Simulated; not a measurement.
# Br8Pa2, PBE: a self-consistent calculation at fixed positions

Program: an electronic-structure code (development build), plane waves with its own PAW datasets. The cell matches entry 1527192 of the Crystallography Open Database, at 1.044 times its volume per atom.

## Input

Lengths are in Å, energies in eV and positions fractional. Keys for the starting density, mixing and convergence are left out.

```yaml
crystal:
  lattice:
    - [-4.475622, 4.475622, 4.035871]
    - [4.475622, -4.475622, 4.035871]
    - [4.475622, 4.475622, -4.035871]
  atoms:
    - { symbol: Br, position: [0.361, 0.804, 0.557] }
    - { symbol: Br, position: [0.804, 0.747, 0.443] }
    - { symbol: Br, position: [0.747, 0.804, 0.943] }
    - { symbol: Br, position: [0.804, 0.361, 0.057] }
    - { symbol: Br, position: [0.639, 0.196, 0.443] }
    - { symbol: Br, position: [0.196, 0.639, 0.943] }
    - { symbol: Br, position: [0.253, 0.196, 0.057] }
    - { symbol: Br, position: [0.196, 0.253, 0.557] }
    - { symbol: Pa, position: [0.125, 0.875, 0.25] }
    - { symbol: Pa, position: [0.875, 0.125, 0.75] }
kpoints:
  mp_grid: { grid: [3, 3, 3], shift: [0.0, 0.0, 0.0] }
magnetization:
  spin_polarized: false
scf:
  occupations: { method: fermi_dirac }
  lower_state_search: "off"
hamiltonian:
  pseudopotentials: { kind: paw }
  xc: pbe
basis:
  ecutwfc: 420
```

## Result

- Free energy: -49575.3711 eV per cell, -4957.5371 eV per atom (its zero depends on the PAW datasets)
- Energy extrapolated to zero smearing: -49575.0671 eV per cell
- Valence electrons: 82
- k-points at the start of the run: 6
- Spin: not polarised

Electrons near each atom are the smooth valence density's integral over a sphere (radii in Å: Br 1.40, Pa 1.40). The spheres may overlap, only waves up to 11 Å⁻¹ are summed, and the values aren't ionic charges.

| Atom | Electrons |
|---|---|
| Br 1 | 6.11 |
| Br 2 | 6.11 |
| Br 3 | 6.11 |
| Br 4 | 6.11 |
| Br 5 | 6.11 |
| Br 6 | 6.11 |
| Br 7 | 6.11 |
| Br 8 | 6.11 |
| Pa 9 | 9.62 |
| Pa 10 | 9.62 |

Long-wave Fourier components of the smooth valence density, as its integral over the cell times exp(-iG·r), in electrons:

| h k l | d, Å | Re | Im |
|---|---|---|---|
| 0 1 0 | 5.995 | 13.6 | 0.00 |
| 0 1 -1 | 5.995 | -13.6 | 0.00 |
| 1 0 0 | 5.995 | 13.6 | 0.00 |
| 1 0 -1 | 5.995 | 13.6 | 0.00 |
| 1 -1 1 | 4.476 | -19.9 | 0.00 |
| 1 -1 -1 | 4.476 | 19.9 | 0.00 |
| 0 1 1 | 3.586 | -0.12 | 0.00 |
| 0 1 -2 | 3.586 | 0.12 | 0.00 |
| 1 0 1 | 3.586 | 0.12 | 0.00 |
| 1 0 -2 | 3.586 | 0.12 | 0.00 |
| 1 -2 0 | 3.586 | 0.12 | 0.00 |
| 1 -2 1 | 3.586 | 0.12 | 0.00 |
| 2 -1 0 | 3.586 | 0.12 | 0.00 |
| 2 -1 -1 | 3.586 | -0.12 | 0.00 |

This state isn't known to be the ground state.
